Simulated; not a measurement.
# CuLaO2Rh3Lu3, PBE +U: a self-consistent calculation at fixed positions

Program: an electronic-structure code (development build), plane waves with its own PAW datasets. The cell is a stack of two films. It was generated, and needn't be a real material.

## Input

Lengths are in Å, energies in eV and positions fractional. Keys for the starting density, mixing and convergence are left out.

```yaml
crystal:
  lattice:
    - [3.628134, 0.006736, 0.000897]
    - [-0.010182, -5.478545, 0.004066]
    - [0.002611, -0.007831, 10.536079]
  atoms:
    - { symbol: Cu, position: [0.692699, 0.026817, 0.182546] }
    - { symbol: La, position: [0.194334, 0.530313, 0.172882] }
    - { symbol: O, position: [0.692685, 0.303486, 0.253064] }
    - { symbol: O, position: [0.696829, 0.745062, 0.106337] }
    - { symbol: Rh, position: [0.174535, 0.956953, 0.503975] }
    - { symbol: Rh, position: [0.200374, 0.453588, 0.686785] }
    - { symbol: Rh, position: [0.180704, 0.945399, 0.872513] }
    - { symbol: Lu, position: [0.685287, 0.440818, 0.50102] }
    - { symbol: Lu, position: [0.707476, 0.952728, 0.684363] }
    - { symbol: Lu, position: [0.704641, 0.441608, 0.869347] }
kpoints:
  mp_grid: { grid: [5, 4, 2], shift: [0.0, 0.0, 0.0] }
magnetization:
  spin_polarized: true
scf:
  occupations: { method: fermi_dirac }
hamiltonian:
  pseudopotentials: { kind: paw }
  xc: pbe
  hubbard:
    projectors: all-electron-ortho-atomic
    sites: [{ species: Cu, l: d, u_eff: 1.28 }]
basis:
  ecutwfc: 420
```

## Result

- Free energy: -77419.7514 eV per cell, -7741.9751 eV per atom (its zero depends on the PAW datasets)
- Energy extrapolated to zero smearing: -77419.6774 eV per cell
- Valence electrons: 168
- k-points at the start of the run: 22
- Spin: collinear, with every site's spin moment under 0.01 μB

Electrons near each atom are the smooth valence density's integral over a sphere (radii in Å: Cu 1.40, La 1.40, O 0.95, Rh 1.40, Lu 1.40). The spheres may overlap, only waves up to 11 Å⁻¹ are summed, and the values aren't ionic charges.

| Atom | Electrons |
|---|---|
| Cu 1 | 19.69 |
| La 2 | 8.42 |
| O 3 | 5.77 |
| O 4 | 5.75 |
| Rh 5 | 16.13 |
| Rh 6 | 16.35 |
| Rh 7 | 16.07 |
| Lu 8 | 22.88 |
| Lu 9 | 23.16 |
| Lu 10 | 22.92 |

Eigenvalues of the Hubbard occupation matrices (spin up; spin down):

- Cu 1 3d: 0.83 0.98 0.99 0.99 1.00; 0.83 0.98 0.99 0.99 1.00

Long-wave Fourier components of the smooth valence density, as its integral over the cell times exp(-iG·r), in electrons:

| h k l | d, Å | Re | Im |
|---|---|---|---|
| 0 0 1 | 10.536 | -11.8 | 31.8 |
| 0 1 0 | 5.479 | 1.83 | -5.77 |
| 0 0 2 | 5.268 | -10.8 | -15.6 |
| 0 1 1 | 4.864 | -0.54 | -0.69 |
| 0 1 -1 | 4.858 | 5.49 | 10.6 |
| 0 1 2 | 3.800 | -6.18 | -15.8 |
| 0 1 -2 | 3.795 | -22.8 | 21.0 |
| 1 0 0 | 3.628 | -10.2 | 38.9 |
| 0 0 3 | 3.512 | -47.1 | 16.2 |
| 1 0 1 | 3.431 | 5.19 | 7.63 |
| 1 0 -1 | 3.430 | -5.78 | -2.27 |
| 1 -1 0 | 3.030 | -5.93 | -13.0 |
| 1 1 0 | 3.020 | 18.9 | -1.18 |
| 1 0 2 | 2.989 | 11.9 | -4.20 |

This state isn't known to be the ground state.
